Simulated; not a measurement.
# NaBiCs2Cl6, revPBE: a self-consistent calculation at fixed positions

Program: an electronic-structure code (development build), plane waves with its own PAW datasets. The cell is a slab in vacuum. It was generated, and needn't be a real material.

## Input

Lengths are in Å, energies in eV and positions fractional. Keys for the starting density, mixing and convergence are left out.

```yaml
crystal:
  lattice:
    - [7.893213, 0.0, 0.0]
    - [3.956534, 6.819798, 0.0]
    - [0.0, 0.0, 22.12733791]
  atoms:
    - { symbol: Na, position: [0.142669, 0.137919, 0.4525259] }
    - { symbol: Bi, position: [0.832471, 0.787552, 0.6158598] }
    - { symbol: Cs, position: [0.448329, 0.518819, 0.54739249] }
    - { symbol: Cs, position: [0.775942, 0.775405, 0.3841402] }
    - { symbol: Cl, position: [0.418771, 0.966541, 0.53619484] }
    - { symbol: Cl, position: [0.249406, 0.311823, 0.39937167] }
    - { symbol: Cl, position: [0.755214, 0.338608, 0.39187531] }
    - { symbol: Cl, position: [0.9452, 0.990205, 0.53828942] }
    - { symbol: Cl, position: [0.950748, 0.467796, 0.53446388] }
    - { symbol: Cl, position: [0.301501, 0.803224, 0.39502905] }
kpoints:
  mp_grid: { grid: [3, 3, 1], shift: [0.5, 0.5, 0.0] }
magnetization:
  spin_polarized: false
scf:
  occupations: { method: fermi_dirac, width: 0.0705 }
  lower_state_search: "off"
hamiltonian:
  pseudopotentials: { kind: paw }
  xc: revpbe
efield:
  axis: 3
  dipole_correction: true
  amplitude: -0.2
basis:
  ecutwfc: 420
```

## Result

- Free energy: -31754.3000 eV per cell, -3175.4300 eV per atom (its zero depends on the PAW datasets)
- Energy extrapolated to zero smearing: -31754.1848 eV per cell
- Valence electrons: 84
- k-points at the start of the run: 5
- Spin: not polarised

Electrons near each atom are the smooth valence density's integral over a sphere (radii in Å: Na 1.40, Bi 1.40, Cs 1.40, Cl 1.28). The spheres may overlap, only waves up to 11 Å⁻¹ are summed, and the values aren't ionic charges.

| Atom | Electrons |
|---|---|
| Na 1 | 8.48 |
| Bi 2 | 12.54 |
| Cs 3 | 6.68 |
| Cs 4 | 6.68 |
| Cl 5 | 6.13 |
| Cl 6 | 6.15 |
| Cl 7 | 6.06 |
| Cl 8 | 6.09 |
| Cl 9 | 6.09 |
| Cl 10 | 6.09 |

Long-wave Fourier components of the smooth valence density, as the integral over the cell of the density times exp(-iG·r), in electrons:

| h k l | d, Å | Re | Im |
|---|---|---|---|
| 0 0 1 | 22.127 | -71.2 | -4.20 |
| 0 0 2 | 11.064 | 39.8 | 5.13 |
| 0 0 3 | 7.376 | -5.34 | -1.57 |
| 1 1 0 | 6.836 | -10.7 | -5.47 |
| 1 0 0 | 6.827 | 10.5 | 3.98 |
| 0 1 0 | 6.820 | 5.15 | 8.95 |
| 1 1 1 | 6.531 | -1.27 | 3.44 |
| 1 1 -1 | 6.531 | 17.1 | 9.91 |
| 1 0 1 | 6.524 | -16.4 | 1.67 |
| 1 0 -1 | 6.524 | -1.16 | -3.54 |
| 0 1 1 | 6.517 | -13.8 | -3.75 |
| 0 1 -1 | 6.517 | 4.28 | -6.82 |
| 1 1 2 | 5.816 | 12.8 | -4.98 |
| 1 1 -2 | 5.816 | -15.4 | -13.5 |

This state isn't known to be the ground state.
